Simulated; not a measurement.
# O6Au4F, BLYP: a self-consistent calculation at fixed positions

Program: an electronic-structure code (development build), plane waves with its own PAW datasets. The cell is a crystal's, with a point defect. It was generated, and needn't be a real material.

## Input

Lengths are in Å, energies in eV and positions fractional. Keys for the starting density, mixing and convergence are left out.

```yaml
crystal:
  lattice:
    - [0.037608, -0.058235, 4.018254]
    - [0.001245, -5.48863, 2.088938]
    - [6.540687, 0.050527, -1.946282]
  atoms:
    - { symbol: O, position: [0.817087, 0.998826, 0.00801] }
    - { symbol: O, position: [0.565664, 0.495005, 0.50015] }
    - { symbol: O, position: [0.949132, 0.530269, 0.169209] }
    - { symbol: O, position: [0.308429, 0.466055, 0.838077] }
    - { symbol: O, position: [0.520453, 0.040225, 0.337105] }
    - { symbol: O, position: [0.222192, 0.968032, 0.662215] }
    - { symbol: Au, position: [0.585864, 0.733722, 0.911149] }
    - { symbol: Au, position: [0.419006, 0.267057, 0.090249] }
    - { symbol: Au, position: [0.444123, 0.235201, 0.591649] }
    - { symbol: Au, position: [0.08223, 0.760763, 0.405541] }
    - { symbol: F, position: [0.034522, 0.153849, 0.283768] }
kpoints:
  mp_grid: { grid: [5, 4, 3], shift: [0.0, 0.0, 0.5] }
magnetization:
  spin_polarized: false
scf:
  occupations: { method: fermi_dirac, width: 0.0686 }
  lower_state_search: "off"
hamiltonian:
  pseudopotentials: { kind: paw }
  xc: blyp
basis:
  ecutwfc: 420
```

## Result

- Free energy: -56911.9276 eV per cell, -5173.8116 eV per atom (its zero depends on the PAW datasets)
- Energy extrapolated to zero smearing: -56911.8869 eV per cell
- Valence electrons: 119
- k-points at the start of the run: 31
- Spin: not polarised

Electrons near each atom are the smooth valence density's integral over a sphere (radii in Å: O 0.95, Au 1.40, F 0.96). The spheres may overlap, only waves up to 11 Å⁻¹ are summed, and the values aren't ionic charges.

| Atom | Electrons |
|---|---|
| O 1 | 5.57 |
| O 2 | 5.59 |
| O 3 | 5.58 |
| O 4 | 5.57 |
| O 5 | 5.57 |
| O 6 | 5.54 |
| Au 7 | 17.81 |
| Au 8 | 18.01 |
| Au 9 | 17.96 |
| Au 10 | 17.93 |
| F 11 | 6.66 |

Long-wave Fourier components of the smooth valence density, as its integral over the cell times exp(-iG·r), in electrons:

| h k l | d, Å | Re | Im |
|---|---|---|---|
| 0 0 1 | 6.559 | -1.19 | -7.22 |
| 0 1 0 | 5.458 | 2.79 | -5.78 |
| 0 1 -1 | 4.209 | -0.58 | 4.69 |
| 0 1 1 | 4.181 | -9.66 | -1.67 |
| 1 1 0 | 3.670 | -7.24 | 21.9 |
| 1 1 -1 | 3.640 | -22.3 | -8.57 |
| 1 0 0 | 3.611 | -21.4 | -12.6 |
| 1 0 -1 | 3.573 | -10.4 | 32.0 |
| 0 0 2 | 3.279 | 15.8 | 2.10 |
| 1 1 1 | 2.893 | -5.33 | -5.88 |
| 1 0 1 | 2.868 | -7.46 | -5.79 |
| 1 1 -2 | 2.849 | -8.92 | 3.98 |
| 0 1 -2 | 2.820 | 32.1 | 3.40 |
| 1 0 -2 | 2.812 | -8.45 | -5.64 |

This state isn't known to be the ground state.
